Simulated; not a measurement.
# NiCl2, a composed functional: a self-consistent calculation at fixed positions

Program: an electronic-structure code (development build), plane waves with its own PAW datasets. The cell is a known structure type with other elements put in, then strained and with its atoms displaced. It was generated, and needn't be a real material.

## Input

Lengths are in Å, energies in eV and positions fractional. Keys for the starting density, mixing and convergence are left out.

```yaml
crystal:
  lattice:
    - [3.585059, -0.005779, 0.001368]
    - [-1.797534, 3.132675, 0.019102]
    - [-1.79197, 1.083355, 5.691858]
  atoms:
    - { symbol: Ni, position: [0.004361, 0.99527, 0.999587], spin: 2.0 }
    - { symbol: Cl, position: [0.595352, 0.39117, 0.760862] }
    - { symbol: Cl, position: [0.393035, 0.605736, 0.225385] }
kpoints:
  mp_grid: { grid: [4, 4, 2], shift: [0, 0, 0] }
magnetization:
  spin_polarized: true
scf:
  occupations: { method: gaussian, width: 0.0112 }
hamiltonian:
  pseudopotentials: { kind: paw }
  xc: { exchange: pbe, correlation: pbe, exx: { coeff: 0.25 } }
basis:
  ecutwfc: 420
```

## Result

The hybrid ran on the mesh above. Its free energy and density were then corrected to a 6×6×3 mesh, by adding the change that a PBE run showed between the two meshes.

- Free energy: -8001.8963 eV per cell, -2667.2988 eV per atom (its zero depends on the PAW datasets)
- Valence electrons: 32
- k-points at the start of the run: 20
- Spin: collinear
- Total spin moment of the cell: about 2.0 μB

Electrons near each atom are the smooth valence density's integral over a sphere (radii in Å: Ni 1.38, Cl 1.28). The spheres may overlap, only waves up to 11 Å⁻¹ are summed, and the values aren't ionic charges. The spin moments are the program's own, from other spheres that don't overlap.

| Atom | Electrons | Spin moment, μB |
|---|---|---|
| Ni 1 | 17.10 | 1.70 |
| Cl 2 | 6.26 | 0.13 |
| Cl 3 | 6.28 | 0.12 |

Long-wave Fourier components of the smooth valence density, as the integral over the cell of the density times exp(-iG·r), in electrons:

| h k l | d, Å | Re | Im |
|---|---|---|---|
| 0 0 1 | 5.686 | 17.5 | 0.11 |
| 0 1 0 | 3.071 | 7.91 | 0.35 |
| 1 -1 -1 | 3.068 | 6.77 | -0.70 |
| 1 0 0 | 3.060 | 7.74 | -0.59 |
| 0 1 1 | 2.950 | 16.9 | 0.62 |
| 1 -1 0 | 2.921 | 14.9 | -0.71 |
| 1 0 -1 | 2.912 | 16.6 | -0.42 |
| 0 0 2 | 2.843 | 6.87 | -0.48 |
| 1 -1 -2 | 2.522 | 9.77 | -0.62 |
| 1 0 1 | 2.519 | 8.68 | -0.60 |
| 0 1 -1 | 2.508 | 8.52 | 0.46 |
| 0 1 2 | 2.321 | 15.6 | 0.77 |
| 1 -1 1 | 2.294 | 15.7 | -0.35 |
| 1 0 -2 | 2.289 | 15.4 | -0.56 |

This state isn't known to be the ground state. The atoms' spin moments are those before the correction to the finer mesh.
